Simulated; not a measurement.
# Ca2Ti2O6, r2SCAN: a self-consistent calculation at fixed positions

Program: an electronic-structure code (development build), plane waves with its own PAW datasets. The cell matches entry 1011210 of the Crystallography Open Database, at 1.015 times its volume per atom.

## Input

Lengths are in Å, energies in eV and positions fractional. Keys for the starting density, mixing and convergence are left out.

```yaml
crystal:
  lattice:
    - [5.32826832, 0.0, 0.0]
    - [2.66413416, -2.6962927, -3.79571283]
    - [2.66413416, 2.6962927, -3.79571283]
  atoms:
    - { symbol: Ca, position: [0.0, 0.5, 0.5] }
    - { symbol: Ca, position: [0.5, 0.0, 0.0] }
    - { symbol: Ti, position: [0.25, 0.75, 0.75] }
    - { symbol: Ti, position: [0.75, 0.25, 0.25] }
    - { symbol: O, position: [0.0, 0.0, 0.0] }
    - { symbol: O, position: [0.5, 0.5, 0.5] }
    - { symbol: O, position: [0.0, 0.0, 0.5] }
    - { symbol: O, position: [0.5, 0.5, 0.0] }
    - { symbol: O, position: [0.0, 0.5, 0.0] }
    - { symbol: O, position: [0.5, 0.0, 0.5] }
kpoints:
  mp_grid: { grid: [4, 4, 4], shift: [0.0, 0.0, 0.0] }
magnetization:
  spin_polarized: true
scf:
  occupations: { method: fermi_dirac }
hamiltonian:
  pseudopotentials: { kind: paw }
  xc: r2scan
basis:
  ecutwfc: 500
```

## Result

- Free energy: -12081.6596 eV per cell, -1208.1660 eV per atom (its zero depends on the PAW datasets)
- Energy extrapolated to zero smearing: -12081.6596 eV per cell
- Valence electrons: 80
- k-points at the start of the run: 18
- Spin: collinear, with every site's spin moment under 0.01 μB

Electrons near each atom are the smooth valence density's integral over a sphere (radii in Å: Ca 1.40, Ti 1.40, O 0.95). The spheres may overlap, only waves up to 11 Å⁻¹ are summed, and the values aren't ionic charges.

| Atom | Electrons |
|---|---|
| Ca 1 | 8.37 |
| Ca 2 | 8.37 |
| Ti 3 | 12.61 |
| Ti 4 | 12.61 |
| O 5 | 5.83 |
| O 6 | 5.83 |
| O 7 | 5.83 |
| O 8 | 5.83 |
| O 9 | 5.83 |
| O 10 | 5.83 |

Long-wave Fourier components of the smooth valence density, as the integral over the cell of the density times exp(-iG·r), in electrons:

| h k l | d, Å | Re | Im |
|---|---|---|---|
| 0 1 1 | 3.796 | -13.7 | 0.00 |
| 1 1 0 | 3.790 | 13.7 | 0.00 |
| 1 0 1 | 3.790 | 13.7 | 0.00 |
| 0 1 -1 | 2.696 | 14.8 | 0.00 |
| 1 0 -1 | 2.682 | -14.7 | 0.00 |
| 1 1 2 | 2.682 | -14.7 | 0.00 |
| 1 2 1 | 2.682 | -14.7 | 0.00 |
| 1 -1 0 | 2.682 | -14.7 | 0.00 |
| 2 1 1 | 2.664 | 14.6 | 0.00 |
| 0 0 2 | 2.198 | 18.3 | 0.00 |
| 0 2 0 | 2.198 | 18.3 | 0.00 |
| 2 0 0 | 2.181 | 18.1 | 0.00 |
| 2 2 2 | 2.181 | 18.1 | 0.00 |
| 0 2 2 | 1.898 | 32.5 | 0.00 |

This state isn't known to be the ground state.
